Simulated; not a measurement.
# SmB2As3, r2SCAN: a self-consistent calculation at fixed positions

Program: an electronic-structure code (development build), plane waves with its own PAW datasets. The cell is a known structure type with other elements put in, at an estimated volume. It was generated, and needn't be a real material.

## Input

Lengths are in Å, energies in eV and positions fractional. Keys for the starting density, mixing and convergence are left out.

```yaml
crystal:
  lattice:
    - [2.886474, 4.999516, 0.0]
    - [-2.886474, 4.999516, 0.0]
    - [0.0, 0.0, 3.491991]
  atoms:
    - { symbol: Sm, position: [0.0, 0.0, 0.0] }
    - { symbol: B, position: [0.3333, 0.3334, 0.0] }
    - { symbol: B, position: [0.6666, 0.6667, 0.0] }
    - { symbol: As, position: [0.5, 0.5, 0.5] }
    - { symbol: As, position: [0.5, 0.0, 0.5] }
    - { symbol: As, position: [0.0, 0.5, 0.5] }
kpoints:
  mp_grid: { grid: [4, 4, 5], shift: [0.0, 0.0, 0.5] }
magnetization:
  spin_polarized: false
scf:
  occupations: { method: fermi_dirac, width: 0.1377 }
  lower_state_search: standard
hamiltonian:
  pseudopotentials: { kind: paw }
  xc: r2scan
basis:
  ecutwfc: 500
```

## Result

- Free energy: -23157.0550 eV per cell, -3859.5092 eV per atom (its zero depends on the PAW datasets)
- Energy extrapolated to zero smearing: -23156.8772 eV per cell
- Valence electrons: 67
- k-points at the start of the run: 42 (the crystal's symmetry wasn't imposed)
- Spin: not polarised

Electrons near each atom are the smooth valence density's integral over a sphere (radii in Å: Sm 1.40, B 1.15, As 1.40). The spheres may overlap, only waves up to 11 Å⁻¹ are summed, and the values aren't ionic charges.

| Atom | Electrons |
|---|---|
| Sm 1 | 13.67 |
| B 2 | 2.52 |
| B 3 | 2.52 |
| As 4 | 14.08 |
| As 5 | 14.09 |
| As 6 | 14.09 |

Long-wave Fourier components of the smooth valence density, as its integral over the cell times exp(-iG·r), in electrons:

| h k l | d, Å | Re | Im |
|---|---|---|---|
| 0 1 0 | 5.000 | -2.65 | 0.00 |
| 1 0 0 | 5.000 | -2.65 | 0.00 |
| 1 1 0 | 5.000 | -2.65 | 0.00 |
| 0 0 1 | 3.492 | -19.7 | 0.00 |
| 1 -1 0 | 2.886 | 0.90 | 0.00 |
| 1 2 0 | 2.886 | 0.90 | 0.00 |
| 2 1 0 | 2.886 | 0.90 | 0.00 |
| 0 1 1 | 2.863 | 16.7 | 0.00 |
| 0 1 -1 | 2.863 | 16.7 | 0.00 |
| 1 0 1 | 2.863 | 16.7 | 0.00 |
| 1 0 -1 | 2.863 | 16.7 | 0.00 |
| 1 1 1 | 2.863 | 16.7 | 0.00 |
| 1 1 -1 | 2.863 | 16.7 | 0.00 |
| 0 2 0 | 2.500 | 32.5 | 0.00 |

This state isn't known to be the ground state.
